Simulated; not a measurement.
# Li2Ta2O6, a composed functional: a self-consistent calculation at fixed positions

Program: an electronic-structure code (development build), plane waves with its own PAW datasets. The cell is strained, with displaced atoms. It was generated, and needn't be a real material.

## Input

Lengths are in Å, energies in eV and positions fractional. Keys for the starting density, mixing and convergence are left out.

```yaml
crystal:
  lattice:
    - [5.20364, 0.092514, 0.034927]
    - [-2.5217, 4.468276, -0.111554]
    - [-0.02228, -3.10653, 4.666433]
  atoms:
    - { symbol: Li, position: [0.299811, 0.589556, 0.88255] }
    - { symbol: Li, position: [0.795208, 0.577892, 0.367794] }
    - { symbol: Ta, position: [0.00695, 0.008898, 0.00655] }
    - { symbol: Ta, position: [0.493106, 0.994074, 0.496671] }
    - { symbol: O, position: [0.129109, 0.496124, 0.229512] }
    - { symbol: O, position: [0.73885, 0.854746, 0.222854] }
    - { symbol: O, position: [0.36764, 0.096177, 0.225466] }
    - { symbol: O, position: [0.236025, 0.106044, 0.731874] }
    - { symbol: O, position: [0.860259, 0.488265, 0.72596] }
    - { symbol: O, position: [0.625351, 0.856239, 0.721193] }
kpoints:
  mp_grid: { grid: [3, 3, 2], shift: [0, 0, 0] }
magnetization:
  spin_polarized: false
scf:
  occupations: { method: fermi_dirac }
hamiltonian:
  pseudopotentials: { kind: paw }
  xc: { preset: r2scan0, exx: 0.341 }
basis:
  ecutwfc: 500
```

## Result

The hybrid ran on the mesh above. Its free energy and density were then corrected to a 4×5×4 mesh, by adding the change that an r2SCAN run showed between the two meshes.

- Free energy: -23708.8298 eV per cell, -2370.8830 eV per atom (its zero depends on the PAW datasets)
- Valence electrons: 68
- k-points at the start of the run: 10
- Spin: not polarised

Electrons near each atom are the smooth valence density's integral over a sphere (radii in Å: Li 1.40, Ta 1.40, O 0.95). The spheres may overlap, only waves up to 11 Å⁻¹ are summed, and the values aren't ionic charges.

| Atom | Electrons |
|---|---|
| Li 1 | 3.17 |
| Li 2 | 3.14 |
| Ta 3 | 11.66 |
| Ta 4 | 11.66 |
| O 5 | 5.92 |
| O 6 | 5.83 |
| O 7 | 5.86 |
| O 8 | 5.84 |
| O 9 | 5.86 |
| O 10 | 5.83 |

Long-wave Fourier components of the smooth valence density, as its integral over the cell times exp(-iG·r), in electrons:

| h k l | d, Å | Re | Im |
|---|---|---|---|
| 0 0 1 | 4.600 | 0.18 | -0.65 |
| 0 1 -1 | 4.341 | -0.37 | -0.23 |
| 1 0 0 | 4.333 | -0.26 | -0.61 |
| 1 -1 0 | 4.184 | 0.20 | -0.19 |
| 1 0 -1 | 3.829 | 16.9 | -3.05 |
| 1 -1 1 | 3.790 | 16.7 | 3.39 |
| 0 1 0 | 3.704 | 16.1 | 3.41 |
| 0 1 -2 | 2.798 | 9.02 | 3.51 |
| 1 0 1 | 2.744 | 8.83 | -3.67 |
| 1 -1 -1 | 2.681 | 9.24 | 2.75 |
| 1 1 -1 | 2.644 | 2.45 | -0.13 |
| 2 -1 0 | 2.600 | 3.24 | 0.30 |
| 1 -2 1 | 2.563 | 2.04 | 0.18 |
| 1 -1 2 | 2.379 | 0.12 | -0.18 |

This state isn't known to be the ground state.
